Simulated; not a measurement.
# Li3Au, r2SCAN: a self-consistent calculation at fixed positions

Program: an electronic-structure code (development build), plane waves with its own PAW datasets. The cell is strained, with displaced atoms. It was generated, and needn't be a real material.

## Input

Lengths are in Å, energies in eV and positions fractional. Keys for the starting density, mixing and convergence are left out.

```yaml
crystal:
  lattice:
    - [-0.035386, 3.193614, 3.087412]
    - [3.15145, -0.048913, 3.100939]
    - [3.124852, 3.180542, -0.022314]
  atoms:
    - { symbol: Li, position: [0.186503, 0.303473, 0.275013] }
    - { symbol: Li, position: [0.712244, 0.801084, 0.790271] }
    - { symbol: Li, position: [0.486422, 0.50955, 0.468002] }
    - { symbol: Au, position: [0.957442, 0.972028, 0.0817] }
kpoints:
  mp_grid: { grid: [5, 5, 5], shift: [0.0, 0.0, 0.5] }
magnetization:
  spin_polarized: false
scf:
  occupations: { method: fermi_dirac }
  lower_state_search: "off"
hamiltonian:
  pseudopotentials: { kind: paw }
  xc: r2scan
basis:
  ecutwfc: 500
```

## Result

- Free energy: -13780.2494 eV per cell, -3445.0623 eV per atom (its zero depends on the PAW datasets)
- Energy extrapolated to zero smearing: -13780.2278 eV per cell
- Valence electrons: 28
- k-points at the start of the run: 63
- Spin: not polarised

Electrons near each atom are the smooth valence density's integral over a sphere (radii in Å: Li 1.40, Au 1.40). The spheres may overlap, only waves up to 11 Å⁻¹ are summed, and the values aren't ionic charges.

| Atom | Electrons |
|---|---|
| Li 1 | 2.85 |
| Li 2 | 2.85 |
| Li 3 | 2.63 |
| Au 4 | 17.86 |

Long-wave Fourier components of the smooth valence density, as its integral over the cell times exp(-iG·r), in electrons:

| h k l | d, Å | Re | Im |
|---|---|---|---|
| 0 1 0 | 3.679 | 11.4 | 2.58 |
| 1 0 0 | 3.658 | 11.4 | 3.54 |
| 0 0 1 | 3.639 | 10.1 | -7.17 |
| 1 1 1 | 3.604 | 11.0 | -1.28 |
| 1 0 1 | 3.211 | 10.1 | -2.95 |
| 0 1 1 | 3.155 | 10.1 | -1.88 |
| 1 1 0 | 3.105 | 8.99 | 5.29 |
| 1 -1 0 | 2.273 | 12.6 | 2.90 |
| 0 1 -1 | 2.245 | 11.1 | 4.54 |
| 1 1 2 | 2.229 | 11.2 | -5.18 |
| 2 1 1 | 2.220 | 12.6 | 2.41 |
| 1 0 -1 | 2.216 | 10.1 | 7.19 |
| 1 2 1 | 2.210 | 12.3 | -0.48 |
| 1 -1 1 | 1.943 | 5.06 | -3.05 |

This state isn't known to be the ground state.
